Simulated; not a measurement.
# NBrH4, PBE: a self-consistent calculation at fixed positions

Program: an electronic-structure code (development build), plane waves with its own PAW datasets. The cell matches entry 1008127 of the Crystallography Open Database, at 1.009 times its volume per atom.

## Input

Lengths are in Å, energies in eV and positions fractional. Keys for the starting density, mixing and convergence are left out.

```yaml
crystal:
  lattice:
    - [4.012149, 0.0, 0.0]
    - [0.0, 4.012149, 0.0]
    - [0.0, 0.0, 4.012149]
  atoms:
    - { symbol: "N", position: [0.0, 0.0, 0.0] }
    - { symbol: Br, position: [0.5, 0.5, 0.5] }
    - { symbol: H, position: [0.148, 0.148, 0.148] }
    - { symbol: H, position: [0.148, 0.852, 0.852] }
    - { symbol: H, position: [0.852, 0.852, 0.148] }
    - { symbol: H, position: [0.852, 0.148, 0.852] }
kpoints:
  mp_grid: { grid: [5, 5, 5], shift: [0.5, 0.5, 0.5] }
magnetization:
  spin_polarized: false
scf:
  occupations: { method: cold, width: 0.0247 }
  lower_state_search: "off"
hamiltonian:
  pseudopotentials: { kind: paw }
  xc: pbe
basis:
  ecutwfc: 420
```

## Result

- Free energy: -3233.8434 eV per cell, -538.9739 eV per atom (its zero depends on the PAW datasets)
- Energy extrapolated to zero smearing: -3233.8434 eV per cell
- Valence electrons: 16
- k-points at the start of the run: 10
- Spin: not polarised

Electrons near each atom are the smooth valence density's integral over a sphere (radii in Å: N 1.02, Br 1.40, H 0.66). The spheres may overlap, only waves up to 11 Å⁻¹ are summed, and the values aren't ionic charges.

| Atom | Electrons |
|---|---|
| N 1 | 5.66 |
| Br 2 | 6.11 |
| H 3 | 0.92 |
| H 4 | 0.92 |
| H 5 | 0.92 |
| H 6 | 0.92 |

Long-wave Fourier components of the smooth valence density, as its integral over the cell times exp(-iG·r), in electrons:

| h k l | d, Å | Re | Im |
|---|---|---|---|
| 0 0 1 | 4.012 | 1.24 | 0.00 |
| 0 1 0 | 4.012 | 1.24 | 0.00 |
| 1 0 0 | 4.012 | 1.24 | 0.00 |
| 0 1 1 | 2.837 | 6.64 | 0.00 |
| 0 1 -1 | 2.837 | 6.64 | 0.00 |
| 1 0 1 | 2.837 | 6.64 | 0.00 |
| 1 0 -1 | 2.837 | 6.64 | 0.00 |
| 1 1 0 | 2.837 | 6.64 | 0.00 |
| 1 -1 0 | 2.837 | 6.64 | 0.00 |
| 1 1 1 | 2.316 | 1.66 | 0.84 |
| 1 1 -1 | 2.316 | 1.66 | -0.84 |
| 1 -1 1 | 2.316 | 1.66 | -0.84 |
| 1 -1 -1 | 2.316 | 1.66 | 0.84 |
| 0 0 2 | 2.006 | 2.61 | 0.00 |

This state isn't known to be the ground state.
